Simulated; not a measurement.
# Ca8S, a composed functional: a self-consistent calculation at fixed positions

Program: an electronic-structure code (development build), plane waves with its own PAW datasets. The cell is a crystal's, with a point defect. It was generated, and needn't be a real material.

## Input

Lengths are in Å, energies in eV and positions fractional. Keys for the starting density, mixing and convergence are left out.

```yaml
crystal:
  lattice:
    - [2.222729, 2.421606, 7.250179]
    - [6.782915, -2.378184, 2.364009]
    - [4.547501, 4.730997, -4.830062]
  atoms:
    - { symbol: Ca, position: [0.962074, 0.015557, 0.972644] }
    - { symbol: Ca, position: [0.913805, 0.016339, 0.477858] }
    - { symbol: Ca, position: [0.00349, 0.48148, 0.229954] }
    - { symbol: Ca, position: [0.013729, 0.474789, 0.744095] }
    - { symbol: Ca, position: [0.559115, 0.46847, 0.999342] }
    - { symbol: Ca, position: [0.521777, 0.481121, 0.505059] }
    - { symbol: Ca, position: [0.496415, 0.032958, 0.28302] }
    - { symbol: Ca, position: [0.491618, 0.027765, 0.78044] }
    - { symbol: S, position: [0.7686, 0.202915, 0.213822] }
kpoints:
  mp_grid: { grid: [3, 3, 3], shift: [0.0, 0.0, 0.5] }
magnetization:
  spin_polarized: false
scf:
  occupations: { method: cold, width: 0.0163 }
  lower_state_search: "off"
hamiltonian:
  pseudopotentials: { kind: paw }
  xc: { exchange: r2scan, correlation: pbe }
basis:
  ecutwfc: 500
```

## Result

- Free energy: -15479.4575 eV per cell, -1719.9397 eV per atom (its zero depends on the PAW datasets)
- Energy extrapolated to zero smearing: -15479.4574 eV per cell
- Valence electrons: 86
- k-points at the start of the run: 14
- Spin: not polarised

Electrons near each atom are the smooth valence density's integral over a sphere (radii in Å: Ca 1.40, S 1.32). The spheres may overlap, only waves up to 11 Å⁻¹ are summed, and the values aren't ionic charges.

| Atom | Electrons |
|---|---|
| Ca 1 | 8.26 |
| Ca 2 | 8.70 |
| Ca 3 | 8.21 |
| Ca 4 | 8.22 |
| Ca 5 | 8.65 |
| Ca 6 | 8.22 |
| Ca 7 | 8.25 |
| Ca 8 | 8.23 |
| S 9 | 5.77 |

Long-wave Fourier components of the smooth valence density, as its integral over the cell times exp(-iG·r), in electrons:

| h k l | d, Å | Re | Im |
|---|---|---|---|
| 0 0 1 | 7.708 | 1.81 | -4.41 |
| 1 0 0 | 6.826 | -0.23 | 14.3 |
| 0 1 0 | 6.574 | 1.48 | -14.9 |
| 1 1 0 | 6.573 | 4.32 | 5.30 |
| 1 0 -1 | 6.091 | -3.46 | 1.06 |
| 0 1 1 | 5.781 | -4.91 | -2.99 |
| 1 1 -1 | 5.084 | -0.40 | 0.48 |
| 1 1 1 | 4.922 | 2.32 | -7.24 |
| 1 0 1 | 4.489 | 6.81 | 0.13 |
| 0 1 -1 | 4.471 | 3.05 | -0.22 |
| 1 -1 -1 | 4.032 | -2.31 | -7.60 |
| 1 -1 0 | 3.891 | -5.65 | 1.99 |
| 2 1 0 | 3.890 | -2.64 | 14.2 |
| 1 0 -2 | 3.889 | -2.62 | 9.07 |

This state isn't known to be the ground state.
